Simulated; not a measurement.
# Cu2O2, PBE +U: a self-consistent calculation at fixed positions

Program: an electronic-structure code (development build), plane waves with its own PAW datasets. The cell is a known structure type with other elements put in, at an estimated volume. It was generated, and needn't be a real material.

## Input

Lengths are in Å, energies in eV and positions fractional. Keys for the starting density, mixing and convergence are left out.

```yaml
crystal:
  lattice:
    - [4.29873259, 2.1493663, 2.1493663]
    - [2.1493663, 4.29873259, 2.1493663]
    - [2.1493663, 2.1493663, 4.29873259]
  atoms:
    - { symbol: Cu, position: [0.0, 0.0, 0.0], spin: 1.0 }
    - { symbol: Cu, position: [0.5, 0.5, 0.5], spin: -1.0 }
    - { symbol: O, position: [0.25, 0.25, 0.25] }
    - { symbol: O, position: [0.75, 0.75, 0.75] }
kpoints:
  mp_grid: { grid: [7, 7, 7], shift: [0.0, 0.0, 0.0] }
magnetization:
  spin_polarized: true
scf:
  occupations: { method: gaussian, width: 0.0192 }
hamiltonian:
  pseudopotentials: { kind: paw }
  xc: pbe
  hubbard:
    projectors: all-electron-ortho-atomic
    sites: [{ species: Cu, l: d, u_eff: 3.51 }]
basis:
  ecutwfc: 420
```

## Result

- Free energy: -14380.2437 eV per cell, -3595.0609 eV per atom (its zero depends on the PAW datasets)
- Energy extrapolated to zero smearing: -14380.2436 eV per cell
- Valence electrons: 50
- k-points at the start of the run: 44
- Spin: collinear
- Total spin moment of the cell: about -0.9 μB

Electrons near each atom are the smooth valence density's integral over a sphere (radii in Å: Cu 1.40, O 0.95). The spheres may overlap, only waves up to 11 Å⁻¹ are summed, and the values aren't ionic charges. The spin moments are the program's own, from other spheres that don't overlap.

| Atom | Electrons | Spin moment, μB |
|---|---|---|
| Cu 1 | 18.63 | -0.27 |
| Cu 2 | 18.63 | -0.27 |
| O 3 | 5.62 | -0.20 |
| O 4 | 5.62 | -0.20 |

Long-wave Fourier components of the smooth valence density, as its integral over the cell times exp(-iG·r), in electrons:

| h k l | d, Å | Re | Im |
|---|---|---|---|
| 2 2 2 | 2.482 | 18.8 | 0.00 |
| 0 1 1 | 2.482 | 18.8 | 0.00 |
| 1 0 1 | 2.482 | 18.8 | 0.00 |
| 1 1 0 | 2.482 | 18.8 | 0.00 |
| 2 1 1 | 2.149 | 30.6 | 0.00 |
| 1 1 2 | 2.149 | 30.6 | 0.00 |
| 1 2 1 | 2.149 | 30.6 | 0.00 |
| 3 2 3 | 1.520 | 21.2 | 0.00 |
| 3 3 2 | 1.520 | 21.2 | 0.00 |
| 2 3 3 | 1.520 | 21.2 | 0.00 |
| 0 1 -1 | 1.520 | 21.2 | 0.00 |
| 1 0 -1 | 1.520 | 21.2 | 0.00 |
| 1 -1 0 | 1.520 | 21.2 | 0.00 |
| 3 4 3 | 1.296 | 11.8 | 0.00 |

This state isn't known to be the ground state.
